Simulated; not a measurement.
# H4F6Zr2, a composed functional: a self-consistent calculation at fixed positions

Program: an electronic-structure code (development build), plane waves with its own PAW datasets. The cell is a known structure type with other elements put in, then strained and with its atoms displaced. It was generated, and needn't be a real material.

## Input

Lengths are in Å, energies in eV and positions fractional. Keys for the starting density, mixing and convergence are left out.

```yaml
crystal:
  lattice:
    - [2.585285, 4.400862, 0.004154]
    - [2.70588, -4.47309, -0.006501]
    - [2.028903, -0.033569, -4.891756]
  atoms:
    - { symbol: H, position: [0.735676, 0.256818, 0.753336] }
    - { symbol: H, position: [0.267694, 0.73048, 0.256622] }
    - { symbol: F, position: [0.513904, 0.00067, 0.504465] }
    - { symbol: F, position: [0.9866, 0.498798, 0.002853] }
    - { symbol: Zr, position: [0.056073, 0.882968, 0.7651] }
    - { symbol: Zr, position: [0.909573, 0.060242, 0.261375] }
    - { symbol: F, position: [0.867817, 0.700031, 0.525619] }
    - { symbol: F, position: [0.34764, 0.123207, 0.962626] }
    - { symbol: F, position: [0.157985, 0.307683, 0.494336] }
    - { symbol: F, position: [0.675503, 0.838434, 0.025278] }
    - { symbol: H, position: [0.440666, 0.567894, 0.749481] }
    - { symbol: H, position: [0.570238, 0.419429, 0.274534] }
kpoints:
  mp_grid: { grid: [4, 4, 4], shift: [0.5, 0.5, 0.0] }
magnetization:
  spin_polarized: false
scf:
  occupations: { method: methfessel_paxton, width: 0.1547 }
  lower_state_search: "off"
hamiltonian:
  pseudopotentials: { kind: paw }
  xc: { exchange: r2scan, correlation: pbe }
basis:
  ecutwfc: 500
```

## Result

- Free energy: -13307.4537 eV per cell, -1108.9545 eV per atom (its zero depends on the PAW datasets)
- Energy extrapolated to zero smearing: -13307.4540 eV per cell
- Valence electrons: 70
- k-points at the start of the run: 32
- Spin: not polarised

Electrons near each atom are the smooth valence density's integral over a sphere (radii in Å: H 0.66, F 0.96, Zr 1.40). The spheres may overlap, only waves up to 11 Å⁻¹ are summed, and the values aren't ionic charges.

| Atom | Electrons |
|---|---|
| H 1 | 0.51 |
| H 2 | 0.53 |
| F 3 | 6.78 |
| F 4 | 6.80 |
| Zr 5 | 10.55 |
| Zr 6 | 10.20 |
| F 7 | 6.89 |
| F 8 | 6.75 |
| F 9 | 6.76 |
| F 10 | 6.81 |
| H 11 | 0.57 |
| H 12 | 0.55 |

Long-wave Fourier components of the smooth valence density, as its integral over the cell times exp(-iG·r), in electrons:

| h k l | d, Å | Re | Im |
|---|---|---|---|
| 0 0 1 | 4.891 | -0.08 | 1.35 |
| 1 -1 0 | 4.436 | 6.52 | -1.73 |
| 0 1 0 | 4.324 | 15.1 | 3.29 |
| 1 0 0 | 4.236 | 13.3 | 2.38 |
| 0 1 1 | 3.981 | -6.79 | 0.82 |
| 1 0 1 | 3.906 | 5.61 | 1.17 |
| 1 -1 -1 | 3.290 | -15.0 | -1.56 |
| 1 -1 1 | 3.282 | 10.4 | -2.78 |
| 0 1 -1 | 2.801 | 3.77 | 1.88 |
| 1 0 -1 | 2.779 | -5.86 | 0.18 |
| 1 1 1 | 2.624 | -1.28 | -3.47 |
| 1 -2 0 | 2.557 | -0.60 | -1.82 |
| 0 1 2 | 2.529 | 0.29 | 1.48 |
| 1 0 2 | 2.508 | -1.11 | -0.26 |

This state isn't known to be the ground state.
